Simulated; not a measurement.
# Mn2Ge2Rb2, PBE +U: a self-consistent calculation at fixed positions

Program: an electronic-structure code (development build), plane waves with its own PAW datasets. The cell is a known structure type with other elements put in, at an estimated volume. It was generated, and needn't be a real material.

## Input

Lengths are in Å, energies in eV and positions fractional. Keys for the starting density, mixing and convergence are left out.

```yaml
crystal:
  lattice:
    - [4.265446, 0.0, 0.0]
    - [0.0, 4.265446, 0.0]
    - [0.0, 0.0, 7.953966]
  atoms:
    - { symbol: Mn, position: [0.0, 0.0, 0.0] }
    - { symbol: Mn, position: [0.5, 0.5, 0.0] }
    - { symbol: Ge, position: [0.0, 0.5, 0.1764] }
    - { symbol: Ge, position: [0.5, 0.0, 0.8236] }
    - { symbol: Rb, position: [0.0, 0.5, 0.6414] }
    - { symbol: Rb, position: [0.5, 0.0, 0.3586] }
kpoints:
  mp_grid: { grid: [4, 4, 3], shift: [0.0, 0.0, 0.5] }
magnetization:
  spin_polarized: false
scf:
  occupations: { method: fermi_dirac }
  lower_state_search: "off"
hamiltonian:
  pseudopotentials: { kind: paw }
  xc: pbe
  hubbard:
    projectors: all-electron-ortho-atomic
    sites: [{ species: Mn, l: d, u_eff: 1.49 }]
basis:
  ecutwfc: 420
```

## Result

- Free energy: -22916.4671 eV per cell, -3819.4112 eV per atom (its zero depends on the PAW datasets)
- Energy extrapolated to zero smearing: -22916.2796 eV per cell
- Valence electrons: 76
- k-points at the start of the run: 12
- Spin: not polarised

Electrons near each atom are the smooth valence density's integral over a sphere (radii in Å: Mn 1.40, Ge 1.40, Rb 1.40). The spheres may overlap, only waves up to 11 Å⁻¹ are summed, and the values aren't ionic charges.

| Atom | Electrons |
|---|---|
| Mn 1 | 14.36 |
| Mn 2 | 14.36 |
| Ge 3 | 13.06 |
| Ge 4 | 13.06 |
| Rb 5 | 7.51 |
| Rb 6 | 7.51 |

Eigenvalues of the Hubbard occupation matrices (for one spin):

- Mn 1 3d: 0.51 0.55 0.55 0.64 0.72
- Mn 2 3d: 0.51 0.55 0.55 0.64 0.72

Long-wave Fourier components of the smooth valence density, as its integral over the cell times exp(-iG·r), in electrons:

| h k l | d, Å | Re | Im |
|---|---|---|---|
| 0 0 1 | 7.954 | 30.3 | 0.00 |
| 0 0 2 | 3.977 | 8.05 | 0.00 |
| 0 1 1 | 3.759 | 0.00 | 11.3 |
| 0 1 -1 | 3.759 | 0.00 | -11.3 |
| 1 0 1 | 3.759 | 0.00 | -11.3 |
| 1 0 -1 | 3.759 | 0.00 | 11.3 |
| 1 1 0 | 3.016 | -7.07 | 0.00 |
| 1 -1 0 | 3.016 | -7.07 | 0.00 |
| 0 1 2 | 2.909 | 0.00 | 22.9 |
| 0 1 -2 | 2.909 | 0.00 | -22.9 |
| 1 0 2 | 2.909 | 0.00 | -22.9 |
| 1 0 -2 | 2.909 | 0.00 | 22.9 |
| 1 1 1 | 2.820 | 16.6 | 0.00 |
| 1 1 -1 | 2.820 | 16.6 | 0.00 |

This state isn't known to be the ground state.
